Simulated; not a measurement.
# K4Ru2As4, PBEsol: a self-consistent calculation at fixed positions

Program: an electronic-structure code (development build), plane waves with its own PAW datasets. The cell is a known structure type with other elements put in, at an estimated volume. It was generated, and needn't be a real material.

## Input

Lengths are in Å, energies in eV and positions fractional. Keys for the starting density, mixing and convergence are left out.

```yaml
crystal:
  lattice:
    - [6.6515, 0.0, 0.0]
    - [3.32575, -7.059073, 0.0]
    - [0.0, 0.0, -5.838424]
  atoms:
    - { symbol: K, position: [0.78674, 0.42652, 0.75] }
    - { symbol: K, position: [0.21326, 0.57348, 0.25] }
    - { symbol: K, position: [0.41364, 0.17272, 0.75] }
    - { symbol: K, position: [0.58636, 0.82728, 0.25] }
    - { symbol: Ru, position: [0.0, 0.0, 0.0] }
    - { symbol: Ru, position: [0.0, 0.0, 0.5] }
    - { symbol: As, position: [0.27219, 0.79576, 0.75] }
    - { symbol: As, position: [0.72781, 0.20424, 0.25] }
    - { symbol: As, position: [0.06795, 0.20424, 0.25] }
    - { symbol: As, position: [0.93205, 0.79576, 0.75] }
kpoints:
  mp_grid: { grid: [3, 3, 3], shift: [0.0, 0.5, 0.0] }
magnetization:
  spin_polarized: false
scf:
  occupations: { method: fermi_dirac, width: 0.1181 }
  lower_state_search: "off"
hamiltonian:
  pseudopotentials: { kind: paw }
  xc: pbesol
basis:
  ecutwfc: 420
```

## Result

- Free energy: -36949.6023 eV per cell, -3694.9602 eV per atom (its zero depends on the PAW datasets)
- Energy extrapolated to zero smearing: -36949.3975 eV per cell
- Valence electrons: 128
- k-points at the start of the run: 8
- Spin: not polarised

Electrons near each atom are the smooth valence density's integral over a sphere (radii in Å: K 1.40, Ru 1.40, As 1.40). The spheres may overlap, only waves up to 11 Å⁻¹ are summed, and the values aren't ionic charges.

| Atom | Electrons |
|---|---|
| K 1 | 7.85 |
| K 2 | 7.85 |
| K 3 | 7.82 |
| K 4 | 7.82 |
| Ru 5 | 15.51 |
| Ru 6 | 15.51 |
| As 7 | 14.50 |
| As 8 | 14.50 |
| As 9 | 14.50 |
| As 10 | 14.50 |

Long-wave Fourier components of the smooth valence density, as its integral over the cell times exp(-iG·r), in electrons:

| h k l | d, Å | Re | Im |
|---|---|---|---|
| 0 1 0 | 7.059 | 38.2 | 0.00 |
| 1 0 0 | 6.017 | 39.5 | 0.00 |
| 1 1 0 | 6.017 | 39.5 | 0.00 |
| 0 1 1 | 4.499 | -29.7 | 0.00 |
| 0 1 -1 | 4.499 | 29.7 | 0.00 |
| 1 0 1 | 4.190 | 7.82 | 0.00 |
| 1 0 -1 | 4.190 | -7.82 | 0.00 |
| 1 1 1 | 4.190 | -7.82 | 0.00 |
| 1 1 -1 | 4.190 | 7.82 | 0.00 |
| 1 2 0 | 3.842 | 8.40 | 0.00 |
| 1 -1 0 | 3.842 | 8.40 | 0.00 |
| 0 2 0 | 3.530 | -14.9 | 0.00 |
| 2 1 0 | 3.326 | 19.6 | 0.00 |
| 1 2 1 | 3.209 | -37.6 | 0.00 |

This state isn't known to be the ground state.
